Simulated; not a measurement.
# NaMo, PBE with spin-orbit coupling: a self-consistent calculation at fixed positions

Program: an electronic-structure code (development build), plane waves with its own PAW datasets. The cell is a known structure type with other elements put in, at an estimated volume. It was generated, and needn't be a real material.

## Input

Lengths are in Å, energies in eV and positions fractional. Keys for the starting density, mixing and convergence are left out.

```yaml
crystal:
  lattice:
    - [0.0, 2.77421002, 2.77421002]
    - [2.77421002, 0.0, 2.77421002]
    - [2.77421002, 2.77421002, 0.0]
  atoms:
    - { symbol: Na, position: [0.0, 0.0, 0.0] }
    - { symbol: Mo, position: [0.25, 0.25, 0.25], spin: 2, spin_axis: [0.70711, 0.70711, 0.0] }
kpoints:
  mp_grid: { grid: [6, 6, 6], shift: [0.0, 0.0, 0.0] }
magnetization:
  noncollinear: true
  spin_orbit: true
scf:
  occupations: { method: fermi_dirac }
hamiltonian:
  pseudopotentials: { kind: paw_fr }
  xc: pbe
basis:
  ecutwfc: 420
```

## Result

- Free energy: -6436.2326 eV per cell, -3218.1163 eV per atom (its zero depends on the PAW datasets)
- Energy extrapolated to zero smearing: -6436.2062 eV per cell
- Valence electrons: 23
- k-points at the start of the run: 75
- Spin: spinor wavefunctions
- Total spin moment of the cell: about (2.6, 2.6, 0.0) μB

Electrons near each atom are the smooth valence density's integral over a sphere (radii in Å: Na 1.40, Mo 1.40). The spheres may overlap, only waves up to 11 Å⁻¹ are summed, and the values aren't ionic charges. The spin moments are the program's own, under a smooth weight round each atom that overlaps its neighbours', so an atom can show some of a neighbour's spin and they needn't add up to the total.

| Atom | Electrons | Spin moment (x, y, z), μB |
|---|---|---|
| Na 1 | 9.01 | 0.27, 0.27, 0.00 |
| Mo 2 | 12.47 | 1.76, 1.76, 0.00 |

Long-wave Fourier components of the smooth valence density, as its integral over the cell times exp(-iG·r), in electrons:

| h k l | d, Å | Re | Im |
|---|---|---|---|
| 0 0 1 | 3.203 | 6.70 | -8.21 |
| 0 1 0 | 3.203 | 6.70 | -8.21 |
| 1 0 0 | 3.203 | 6.70 | -8.21 |
| 1 1 1 | 3.203 | 6.70 | 8.21 |
| 0 1 1 | 2.774 | -0.78 | 0.00 |
| 1 0 1 | 2.774 | -0.78 | 0.00 |
| 1 1 0 | 2.774 | -0.78 | 0.00 |
| 0 1 -1 | 1.962 | 9.58 | 0.00 |
| 1 0 -1 | 1.962 | 9.58 | 0.00 |
| 1 1 2 | 1.962 | 9.58 | 0.00 |
| 1 2 1 | 1.962 | 9.58 | 0.00 |
| 1 -1 0 | 1.962 | 9.58 | 0.00 |
| 2 1 1 | 1.962 | 9.58 | 0.00 |
| 0 1 2 | 1.673 | 4.52 | 3.05 |

This state isn't known to be the ground state.
